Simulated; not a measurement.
# C5N2H6, r2SCAN: a self-consistent calculation at fixed positions

Program: an electronic-structure code (development build), plane waves with its own PAW datasets. The system is an isolated atom, molecule or cluster in a periodic box.

## Input

Lengths are in Å, energies in eV and positions fractional. Keys for the starting density, mixing and convergence are left out.

```yaml
crystal:
  lattice:
    - [12.623735, 0.0, 0.0]
    - [0.0, 12.206822, 0.0]
    - [0.0, 0.0, 12.467601]
  atoms:
    - { symbol: C, position: [0.541004075, 0.522357704, 0.605074601] }
    - { symbol: "N", position: [0.620895572, 0.58770586, 0.573828711] }
    - { symbol: C, position: [0.627164507, 0.627046922, 0.473012388] }
    - { symbol: C, position: [0.553702362, 0.591788033, 0.397491101] }
    - { symbol: "N", position: [0.47683316, 0.523858847, 0.422001188] }
    - { symbol: C, position: [0.472675726, 0.484705288, 0.528190134] }
    - { symbol: C, position: [0.385416915, 0.403148566, 0.559210637] }
    - { symbol: H, position: [0.54248599, 0.481432688, 0.687386525] }
    - { symbol: H, position: [0.691253017, 0.680708044, 0.44870573] }
    - { symbol: H, position: [0.557683536, 0.621937054, 0.312613475] }
    - { symbol: H, position: [0.409721846, 0.319291956, 0.540633392] }
    - { symbol: H, position: [0.368929474, 0.404977291, 0.642240739] }
    - { symbol: H, position: [0.308746983, 0.417463317, 0.515771976] }
kpoints:
  mp_grid: { grid: [1, 1, 1], shift: [0.0, 0.0, 0.0] }
magnetization:
  spin_polarized: false
scf:
  occupations: { method: fixed }
  lower_state_search: "off"
hamiltonian:
  pseudopotentials: { kind: paw }
  xc: r2scan
basis:
  ecutwfc: 500
```

## Result

- Free energy: -2122.8670 eV per cell, -163.2975 eV per atom (its zero depends on the PAW datasets)
- Valence electrons: 36
- k-points at the start of the run: 1
- Spin: not polarised

Electrons near each atom are the smooth valence density's integral over a sphere (radii in Å: C 1.06, N 1.02, H 0.66). The spheres may overlap, only waves up to 11 Å⁻¹ are summed, and the values aren't ionic charges.

| Atom | Electrons |
|---|---|
| C 1 | 4.83 |
| N 2 | 5.44 |
| C 3 | 4.83 |
| C 4 | 4.89 |
| N 5 | 5.41 |
| C 6 | 4.72 |
| C 7 | 4.63 |
| H 8 | 0.81 |
| H 9 | 0.88 |
| H 10 | 0.84 |
| H 11 | 0.87 |
| H 12 | 0.92 |
| H 13 | 0.83 |

Long-wave Fourier components of the smooth valence density, as its integral over the cell times exp(-iG·r), in electrons:

| h k l | d, Å | Re | Im |
|---|---|---|---|
| 1 0 0 | 12.624 | -29.2 | 3.85 |
| 0 0 1 | 12.468 | -30.2 | 2.16 |
| 0 1 0 | 12.207 | -29.9 | 5.68 |
| 1 0 1 | 8.871 | 25.0 | -4.29 |
| 1 0 -1 | 8.871 | 23.5 | -1.79 |
| 1 1 0 | 8.775 | 16.7 | -7.03 |
| 1 -1 0 | 8.775 | 32.9 | 1.81 |
| 0 1 1 | 8.722 | 27.9 | -6.76 |
| 0 1 -1 | 8.722 | 22.1 | -2.43 |
| 1 1 1 | 7.176 | -16.0 | 5.99 |
| 1 1 -1 | 7.176 | -10.9 | 4.87 |
| 1 -1 1 | 7.176 | -25.4 | 0.55 |
| 1 -1 -1 | 7.176 | -29.8 | -3.57 |
| 2 0 0 | 6.312 | 14.4 | -5.21 |

This state isn't known to be the ground state.
